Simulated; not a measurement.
# OF2, revPBE: a self-consistent calculation at fixed positions

Program: an electronic-structure code (development build), plane waves with its own PAW datasets. The system is an isolated atom, molecule or cluster in a periodic box.

## Input

Lengths are in Å, energies in eV and positions fractional. Keys for the starting density, mixing and convergence are left out.

```yaml
crystal:
  lattice:
    - [9.132593, 0.0, 0.0]
    - [0.0, 8.498161, 0.0]
    - [0.0, 0.0, 9.996754]
  atoms:
    - { symbol: O, position: [0.551183705, 0.517677265, 0.527625855] }
    - { symbol: F, position: [0.511101625, 0.482322735, 0.410018737] }
    - { symbol: F, position: [0.448816295, 0.500324131, 0.589981263] }
kpoints:
  mp_grid: { grid: [1, 1, 1], shift: [0.0, 0.0, 0.0] }
magnetization:
  spin_polarized: false
scf:
  occupations: { method: fermi_dirac }
  lower_state_search: "off"
hamiltonian:
  pseudopotentials: { kind: paw }
  xc: revpbe
total_charge: 1
basis:
  ecutwfc: 420
```

## Result

- Free energy: -2168.9523 eV per cell, -722.9841 eV per atom (its zero depends on the PAW datasets)
- Energy extrapolated to zero smearing: -2168.8830 eV per cell
- Valence electrons: 19
- k-points at the start of the run: 1
- Spin: not polarised

Electrons near each atom are the smooth valence density's integral over a sphere (radii in Å: O 0.95, F 0.96). The spheres may overlap, only waves up to 11 Å⁻¹ are summed, and the values aren't ionic charges.

| Atom | Electrons |
|---|---|
| O 1 | 6.63 |
| F 2 | 6.84 |
| F 3 | 7.21 |

Long-wave Fourier components of the smooth valence density, as its integral over the cell times exp(-iG·r), in electrons:

| h k l | d, Å | Re | Im |
|---|---|---|---|
| 0 0 1 | 9.997 | -16.4 | 0.89 |
| 1 0 0 | 9.133 | -17.8 | 0.12 |
| 0 1 0 | 8.498 | -18.2 | -0.11 |
| 1 0 1 | 6.743 | 16.3 | -0.97 |
| 1 0 -1 | 6.743 | 14.3 | 0.33 |
| 0 1 1 | 6.475 | 15.3 | -0.85 |
| 0 1 -1 | 6.475 | 16.2 | 0.89 |
| 1 1 0 | 6.221 | 16.9 | 0.05 |
| 1 -1 0 | 6.221 | 17.2 | -0.23 |
| 1 1 1 | 5.282 | -15.1 | 0.82 |
| 1 1 -1 | 5.282 | -14.0 | -0.35 |
| 1 -1 1 | 5.282 | -16.3 | 1.03 |
| 1 -1 -1 | 5.282 | -13.4 | -0.36 |
| 0 0 2 | 4.998 | 9.86 | -1.60 |

This state isn't known to be the ground state.
